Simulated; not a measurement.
# Cu4Na4Te4, PBE: a self-consistent calculation at fixed positions

Program: an electronic-structure code (development build), plane waves with its own PAW datasets. The cell is disordered. It was generated, and needn't be a real material.

## Input

Lengths are in Å, energies in eV and positions fractional. Keys for the starting density, mixing and convergence are left out.

```yaml
crystal:
  lattice:
    - [7.433569, 0.177794, 0.168294]
    - [-0.295067, 6.291351, 0.953031]
    - [0.211853, -1.359729, 5.972832]
  atoms:
    - { symbol: Cu, position: [0.7323, 0.753286, 0.446213] }
    - { symbol: Cu, position: [0.446487, 0.731851, 0.174406] }
    - { symbol: Cu, position: [0.865776, 0.230244, 0.865834] }
    - { symbol: Cu, position: [0.016426, 0.494938, 0.298106] }
    - { symbol: Na, position: [0.812041, 0.685409, 0.968304] }
    - { symbol: Na, position: [0.068815, 0.974744, 0.437488] }
    - { symbol: Na, position: [0.366183, 0.323135, 0.35786] }
    - { symbol: Na, position: [0.254658, 0.544603, 0.803917] }
    - { symbol: Te, position: [0.14045, 0.974012, 0.956078] }
    - { symbol: Te, position: [0.523446, 0.100014, 0.973127] }
    - { symbol: Te, position: [0.743612, 0.201452, 0.353078] }
    - { symbol: Te, position: [0.419269, 0.927905, 0.587099] }
kpoints:
  mp_grid: { grid: [3, 3, 3], shift: [0.5, 0.5, 0.0] }
magnetization:
  spin_polarized: false
scf:
  occupations: { method: fermi_dirac }
  lower_state_search: "off"
hamiltonian:
  pseudopotentials: { kind: paw }
  xc: pbe
basis:
  ecutwfc: 420
```

## Result

- Free energy: -60363.5258 eV per cell, -5030.2938 eV per atom (its zero depends on the PAW datasets)
- Energy extrapolated to zero smearing: -60363.4525 eV per cell
- Valence electrons: 176
- k-points at the start of the run: 14
- Spin: not polarised

Electrons near each atom are the smooth valence density's integral over a sphere (radii in Å: Cu 1.40, Na 1.40, Te 1.40). The spheres may overlap, only waves up to 11 Å⁻¹ are summed, and the values aren't ionic charges.

| Atom | Electrons |
|---|---|
| Cu 1 | 18.21 |
| Cu 2 | 18.27 |
| Cu 3 | 18.19 |
| Cu 4 | 18.14 |
| Na 5 | 8.27 |
| Na 6 | 8.40 |
| Na 7 | 8.38 |
| Na 8 | 8.26 |
| Te 9 | 14.17 |
| Te 10 | 14.20 |
| Te 11 | 14.06 |
| Te 12 | 14.26 |

Long-wave Fourier components of the smooth valence density, as the integral over the cell of the density times exp(-iG·r), in electrons:

| h k l | d, Å | Re | Im |
|---|---|---|---|
| 1 0 0 | 7.427 | -2.35 | 11.7 |
| 0 1 0 | 6.351 | 17.9 | 7.88 |
| 0 0 1 | 6.104 | 2.77 | -23.3 |
| 1 -1 0 | 4.864 | -27.5 | 15.1 |
| 1 0 1 | 4.836 | 6.92 | -4.90 |
| 1 1 0 | 4.790 | -7.91 | -18.5 |
| 1 0 -1 | 4.604 | -3.46 | -12.0 |
| 0 1 -1 | 4.574 | -7.68 | -30.4 |
| 0 1 1 | 4.247 | 17.1 | 7.96 |
| 1 -1 1 | 3.982 | -7.21 | -1.89 |
| 1 1 -1 | 3.812 | 18.7 | -19.0 |
| 1 1 1 | 3.726 | 20.8 | 7.87 |
| 2 0 0 | 3.713 | 5.52 | 20.3 |
| 1 -1 -1 | 3.648 | -17.5 | 0.03 |

This state isn't known to be the ground state.
